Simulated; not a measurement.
# Pd4Se7, r2SCAN: a self-consistent calculation at fixed positions

Program: an electronic-structure code (development build), plane waves with its own PAW datasets. The cell is a crystal's, with a point defect. It was generated, and needn't be a real material.

## Input

Lengths are in Å, energies in eV and positions fractional. Keys for the starting density, mixing and convergence are left out.

```yaml
crystal:
  lattice:
    - [5.571243, 0.000603, -0.012389]
    - [0.000616, 5.69816, -0.029165]
    - [-0.016592, -0.038244, 7.442642]
  atoms:
    - { symbol: Pd, position: [0.983849, 0.003676, 0.988285] }
    - { symbol: Pd, position: [0.517769, 0.999262, 0.496632] }
    - { symbol: Pd, position: [0.490172, 0.496052, 0.007503] }
    - { symbol: Pd, position: [0.99831, 0.496032, 0.502289] }
    - { symbol: Se, position: [0.123659, 0.101962, 0.417658] }
    - { symbol: Se, position: [0.378463, 0.883513, 0.896022] }
    - { symbol: Se, position: [0.615185, 0.367877, 0.580602] }
    - { symbol: Se, position: [0.882782, 0.603417, 0.092003] }
    - { symbol: Se, position: [0.872471, 0.884592, 0.579241] }
    - { symbol: Se, position: [0.404194, 0.605539, 0.415145] }
    - { symbol: Se, position: [0.106278, 0.392253, 0.907511] }
kpoints:
  mp_grid: { grid: [3, 3, 3], shift: [0.0, 0.0, 0.0] }
magnetization:
  spin_polarized: false
scf:
  occupations: { method: methfessel_paxton, width: 0.0279 }
  lower_state_search: "off"
hamiltonian:
  pseudopotentials: { kind: paw }
  xc: r2scan
basis:
  ecutwfc: 500
```

## Result

- Free energy: -66289.8396 eV per cell, -6026.3491 eV per atom (its zero depends on the PAW datasets)
- Energy extrapolated to zero smearing: -66289.8397 eV per cell
- Valence electrons: 184
- k-points at the start of the run: 14
- Spin: not polarised

Electrons near each atom are the smooth valence density's integral over a sphere (radii in Å: Pd 1.40, Se 1.40). The spheres may overlap, only waves up to 11 Å⁻¹ are summed, and the values aren't ionic charges.

| Atom | Electrons |
|---|---|
| Pd 1 | 17.32 |
| Pd 2 | 17.93 |
| Pd 3 | 17.43 |
| Pd 4 | 17.61 |
| Se 5 | 15.33 |
| Se 6 | 14.98 |
| Se 7 | 15.52 |
| Se 8 | 15.29 |
| Se 9 | 15.54 |
| Se 10 | 15.36 |
| Se 11 | 15.36 |

Long-wave Fourier components of the smooth valence density, as the integral over the cell of the density times exp(-iG·r), in electrons:

| h k l | d, Å | Re | Im |
|---|---|---|---|
| 0 0 1 | 7.442 | -15.0 | 8.81 |
| 0 1 0 | 5.698 | -10.4 | 7.34 |
| 1 0 0 | 5.571 | 8.99 | -4.95 |
| 0 1 -1 | 4.547 | -15.0 | -0.62 |
| 0 1 1 | 4.502 | -6.39 | 14.9 |
| 1 0 -1 | 4.470 | 13.1 | -6.66 |
| 1 0 1 | 4.450 | 8.41 | -12.1 |
| 1 1 0 | 3.984 | 1.47 | -9.89 |
| 1 -1 0 | 3.983 | 11.2 | 2.20 |
| 0 0 2 | 3.721 | 91.3 | 13.3 |
| 1 1 -1 | 3.527 | 14.5 | -8.89 |
| 1 -1 1 | 3.518 | 12.2 | -7.78 |
| 1 -1 -1 | 3.506 | 16.7 | 10.2 |
| 1 1 1 | 3.497 | 2.83 | -11.0 |

This state isn't known to be the ground state.
